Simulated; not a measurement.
# N2Ti2I2, HSE06: a self-consistent calculation at fixed positions

Program: an electronic-structure code (development build), plane waves with its own PAW datasets. The cell matches entry 1537488 of the Crystallography Open Database, at 1.034 times its volume per atom.

## Input

Lengths are in Å, energies in eV and positions fractional. Keys for the starting density, mixing and convergence are left out.

```yaml
crystal:
  lattice:
    - [3.984634, 0.0, 0.0]
    - [0.0, 3.553917, 0.0]
    - [0.0, 0.0, 9.054147]
  atoms:
    - { symbol: "N", position: [0.0, 0.0, 0.97] }
    - { symbol: "N", position: [0.5, 0.5, 0.03] }
    - { symbol: Ti, position: [0.0, 0.5, 0.08], spin: 1.0 }
    - { symbol: Ti, position: [0.5, 0.0, 0.92], spin: -1.0 }
    - { symbol: I, position: [0.0, 0.0, 0.315] }
    - { symbol: I, position: [0.5, 0.5, 0.685] }
kpoints:
  mp_grid: { grid: [3, 3, 1], shift: [0, 0, 0] }
magnetization:
  spin_polarized: true
scf:
  occupations: { method: fermi_dirac }
hamiltonian:
  pseudopotentials: { kind: paw }
  xc: hse06
total_charge: 2
basis:
  ecutwfc: 420
```

## Result

The hybrid ran on the mesh above. Its free energy and density were then corrected to a 5×5×2 mesh, by adding the change that a PBE run showed between the two meshes.

- Free energy: -20822.2044 eV per cell, -3470.3674 eV per atom (its zero depends on the PAW datasets)
- Valence electrons: 66
- k-points at the start of the run: 4
- Spin: collinear
- Total spin moment of the cell: about 0.0 μB

Electrons near each atom are the smooth valence density's integral over a sphere (radii in Å: N 1.02, Ti 1.40, I 1.40). The spheres may overlap, only waves up to 11 Å⁻¹ are summed, and the values aren't ionic charges. The spin moments are the program's own, from other spheres that don't overlap.

| Atom | Electrons | Spin moment, μB |
|---|---|---|
| N 1 | 4.89 | -0.01 |
| N 2 | 4.89 | 0.01 |
| Ti 3 | 11.16 | 0.01 |
| Ti 4 | 11.16 | -0.01 |
| I 5 | 14.77 | -0.14 |
| I 6 | 14.77 | 0.14 |

Long-wave Fourier components of the smooth valence density, as its integral over the cell times exp(-iG·r), in electrons:

| h k l | d, Å | Re | Im |
|---|---|---|---|
| 0 0 1 | 9.054 | 16.3 | 0.00 |
| 0 0 2 | 4.527 | -0.11 | 0.00 |
| 1 0 1 | 3.647 | 0.00 | -27.5 |
| 1 0 -1 | 3.647 | 0.00 | 27.5 |
| 0 1 1 | 3.308 | 0.00 | -11.3 |
| 0 1 -1 | 3.308 | 0.00 | 11.3 |
| 0 0 3 | 3.018 | 25.6 | 0.00 |
| 1 0 2 | 2.991 | 0.00 | 4.94 |
| 1 0 -2 | 2.991 | 0.00 | -4.94 |
| 0 1 2 | 2.795 | 0.00 | 27.4 |
| 0 1 -2 | 2.795 | 0.00 | -27.4 |
| 1 1 0 | 2.652 | 11.4 | 0.00 |
| 1 -1 0 | 2.652 | 11.4 | 0.00 |
| 1 1 1 | 2.545 | -11.8 | 0.00 |

This state isn't known to be the ground state. A hybrid can settle in a wrong state on a partly filled d or f shell, so these values are doubtful.
